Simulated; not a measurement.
# Cl8Pa2, r2SCAN: a self-consistent calculation at fixed positions

Program: an electronic-structure code (development build), plane waves with its own PAW datasets. The cell is strained, with displaced atoms. It was generated, and needn't be a real material.

## Input

Lengths are in Å, energies in eV and positions fractional. Keys for the starting density, mixing and convergence are left out.

```yaml
crystal:
  lattice:
    - [-4.325011, 4.168014, 3.756101]
    - [4.31576, -4.207127, 3.789538]
    - [4.173383, 4.055499, -3.799898]
  atoms:
    - { symbol: Cl, position: [0.361355, 0.812969, 0.562941] }
    - { symbol: Cl, position: [0.773278, 0.723704, 0.459551] }
    - { symbol: Cl, position: [0.710767, 0.775555, 0.923511] }
    - { symbol: Cl, position: [0.819456, 0.386473, 0.084834] }
    - { symbol: Cl, position: [0.640741, 0.195535, 0.436154] }
    - { symbol: Cl, position: [0.159848, 0.601923, 0.906074] }
    - { symbol: Cl, position: [0.261908, 0.20791, 0.071068] }
    - { symbol: Cl, position: [0.207613, 0.294204, 0.563194] }
    - { symbol: Pa, position: [0.103603, 0.835173, 0.253447] }
    - { symbol: Pa, position: [0.864699, 0.124804, 0.748597] }
kpoints:
  mp_grid: { grid: [3, 3, 3], shift: [0.5, 0.0, 0.0] }
magnetization:
  spin_polarized: false
scf:
  occupations: { method: fermi_dirac }
  lower_state_search: "off"
hamiltonian:
  pseudopotentials: { kind: paw }
  xc: r2scan
basis:
  ecutwfc: 500
```

## Result

- Free energy: -36003.6896 eV per cell, -3600.3690 eV per atom (its zero depends on the PAW datasets)
- Energy extrapolated to zero smearing: -36003.4485 eV per cell
- Valence electrons: 82
- k-points at the start of the run: 14
- Spin: not polarised

Electrons near each atom are the smooth valence density's integral over a sphere (radii in Å: Cl 1.28, Pa 1.40). The spheres may overlap, only waves up to 11 Å⁻¹ are summed, and the values aren't ionic charges.

| Atom | Electrons |
|---|---|
| Cl 1 | 6.37 |
| Cl 2 | 6.25 |
| Cl 3 | 6.24 |
| Cl 4 | 6.33 |
| Cl 5 | 6.28 |
| Cl 6 | 6.28 |
| Cl 7 | 6.24 |
| Cl 8 | 6.20 |
| Pa 9 | 9.62 |
| Pa 10 | 9.59 |

Long-wave Fourier components of the smooth valence density, as its integral over the cell times exp(-iG·r), in electrons:

| h k l | d, Å | Re | Im |
|---|---|---|---|
| 1 -1 0 | 6.014 | -1.96 | 1.17 |
| 0 0 1 | 5.799 | -1.75 | 1.25 |
| 1 0 -1 | 5.646 | 12.5 | 0.66 |
| 0 1 0 | 5.631 | 6.19 | 1.17 |
| 0 1 -1 | 5.588 | -11.9 | -1.60 |
| 1 0 0 | 5.529 | 11.9 | 1.68 |
| 1 -1 -1 | 4.242 | 21.4 | -1.38 |
| 1 -1 1 | 4.110 | -19.3 | 0.03 |
| 1 1 -1 | 3.773 | -2.51 | -0.12 |
| 1 -2 0 | 3.416 | -2.36 | 0.54 |
| 2 -1 -1 | 3.410 | -0.59 | -0.92 |
| 1 -2 1 | 3.371 | 6.57 | 1.21 |
| 2 -1 0 | 3.349 | -1.71 | -0.25 |
| 1 0 -2 | 3.343 | -0.73 | 0.50 |

This state isn't known to be the ground state.
